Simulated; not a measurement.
# Os2O4, LDA: a self-consistent calculation at fixed positions

Program: an electronic-structure code (development build), plane waves with its own PAW datasets. The cell is strained, with displaced atoms. It was generated, and needn't be a real material.

## Input

Lengths are in Å, energies in eV and positions fractional. Keys for the starting density, mixing and convergence are left out.

```yaml
crystal:
  lattice:
    - [4.828862, 0.024502, -0.004025]
    - [0.024502, 4.524465, 0.027313]
    - [-0.002848, 0.019324, 3.107863]
  atoms:
    - { symbol: Os, position: [0.004327, 0.992189, 0.000133] }
    - { symbol: Os, position: [0.498946, 0.500636, 0.490382] }
    - { symbol: O, position: [0.312244, 0.315243, 0.014994] }
    - { symbol: O, position: [0.210098, 0.803465, 0.482871] }
    - { symbol: O, position: [0.695451, 0.685912, 0.013633] }
    - { symbol: O, position: [0.814541, 0.193156, 0.500008] }
kpoints:
  mp_grid: { grid: [4, 4, 6], shift: [0.0, 0.0, 0.0] }
magnetization:
  spin_polarized: false
scf:
  occupations: { method: fermi_dirac }
  lower_state_search: "off"
hamiltonian:
  pseudopotentials: { kind: paw }
  xc: lda
basis:
  ecutwfc: 420
```

## Result

- Free energy: -24453.2556 eV per cell, -4075.5426 eV per atom (its zero depends on the PAW datasets)
- Energy extrapolated to zero smearing: -24453.1779 eV per cell
- Valence electrons: 56
- k-points at the start of the run: 52
- Spin: not polarised

Electrons near each atom are the smooth valence density's integral over a sphere (radii in Å: Os 1.40, O 0.95). The spheres may overlap, only waves up to 11 Å⁻¹ are summed, and the values aren't ionic charges.

| Atom | Electrons |
|---|---|
| Os 1 | 15.15 |
| Os 2 | 15.41 |
| O 3 | 5.71 |
| O 4 | 5.74 |
| O 5 | 5.71 |
| O 6 | 5.70 |

Long-wave Fourier components of the smooth valence density, as its integral over the cell times exp(-iG·r), in electrons:

| h k l | d, Å | Re | Im |
|---|---|---|---|
| 1 0 0 | 4.829 | -0.39 | -0.58 |
| 0 1 0 | 4.524 | -0.59 | 0.68 |
| 1 1 0 | 3.319 | 22.2 | -0.19 |
| 1 -1 0 | 3.284 | 21.4 | -0.17 |
| 0 0 1 | 3.108 | 0.03 | -1.86 |
| 1 0 -1 | 2.615 | 10.4 | -0.52 |
| 1 0 1 | 2.611 | 9.54 | 0.69 |
| 0 1 1 | 2.576 | 9.72 | 0.93 |
| 0 1 -1 | 2.547 | 8.83 | -0.24 |
| 2 0 0 | 2.414 | 2.72 | 0.89 |
| 1 1 1 | 2.277 | -11.8 | 0.41 |
| 1 -1 -1 | 2.269 | 12.4 | -0.48 |
| 0 2 0 | 2.262 | 2.65 | 0.49 |
| 1 1 -1 | 2.260 | -11.7 | 1.04 |

This state isn't known to be the ground state.
